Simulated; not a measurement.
# Ga2C2Sr, PBE: a self-consistent calculation at fixed positions

Program: an electronic-structure code (development build), plane waves with its own PAW datasets. The cell is a known structure type with other elements put in, at an estimated volume. It was generated, and needn't be a real material.

## Input

Lengths are in Å, energies in eV and positions fractional. Keys for the starting density, mixing and convergence are left out.

```yaml
crystal:
  lattice:
    - [2.221874, 3.848396, 0.0]
    - [-2.221874, 3.848396, 0.0]
    - [0.0, 0.0, 4.753067]
  atoms:
    - { symbol: Ga, position: [0.3333, 0.3334, 0.4656] }
    - { symbol: Ga, position: [0.6667, 0.6666, 0.5344] }
    - { symbol: C, position: [0.3333, 0.3334, 0.1067] }
    - { symbol: C, position: [0.6667, 0.6666, 0.8933] }
    - { symbol: Sr, position: [0.0, 0.0, 0.0] }
kpoints:
  mp_grid: { grid: [5, 5, 4], shift: [0.0, 0.0, 0.0] }
magnetization:
  spin_polarized: false
scf:
  occupations: { method: fermi_dirac }
  lower_state_search: "off"
hamiltonian:
  pseudopotentials: { kind: paw }
  xc: pbe
basis:
  ecutwfc: 420
```

## Result

- Free energy: -11604.3715 eV per cell, -2320.8743 eV per atom (its zero depends on the PAW datasets)
- Energy extrapolated to zero smearing: -11604.3295 eV per cell
- Valence electrons: 44
- k-points at the start of the run: 33
- Spin: not polarised

Electrons near each atom are the smooth valence density's integral over a sphere (radii in Å: Ga 1.40, C 1.06, Sr 1.40). The spheres may overlap, only waves up to 11 Å⁻¹ are summed, and the values aren't ionic charges.

| Atom | Electrons |
|---|---|
| Ga 1 | 12.69 |
| Ga 2 | 12.69 |
| C 3 | 3.65 |
| C 4 | 3.65 |
| Sr 5 | 8.19 |

Long-wave Fourier components of the smooth valence density, as its integral over the cell times exp(-iG·r), in electrons:

| h k l | d, Å | Re | Im |
|---|---|---|---|
| 0 0 1 | 4.753 | -9.18 | 0.00 |
| 0 1 0 | 3.848 | -7.21 | 0.00 |
| 1 0 0 | 3.848 | -7.19 | 0.00 |
| 1 1 0 | 3.848 | -7.19 | 0.00 |
| 0 1 1 | 2.991 | 5.71 | 0.00 |
| 0 1 -1 | 2.991 | 17.6 | 0.00 |
| 1 0 1 | 2.991 | 5.70 | 0.00 |
| 1 0 -1 | 2.991 | 17.6 | 0.00 |
| 1 1 1 | 2.991 | 17.6 | 0.00 |
| 1 1 -1 | 2.991 | 5.70 | 0.00 |
| 0 0 2 | 2.377 | 18.3 | 0.00 |
| 1 2 0 | 2.222 | 20.8 | 0.00 |
| 1 -1 0 | 2.222 | 20.8 | 0.00 |
| 2 1 0 | 2.222 | 20.8 | 0.00 |

This state isn't known to be the ground state.
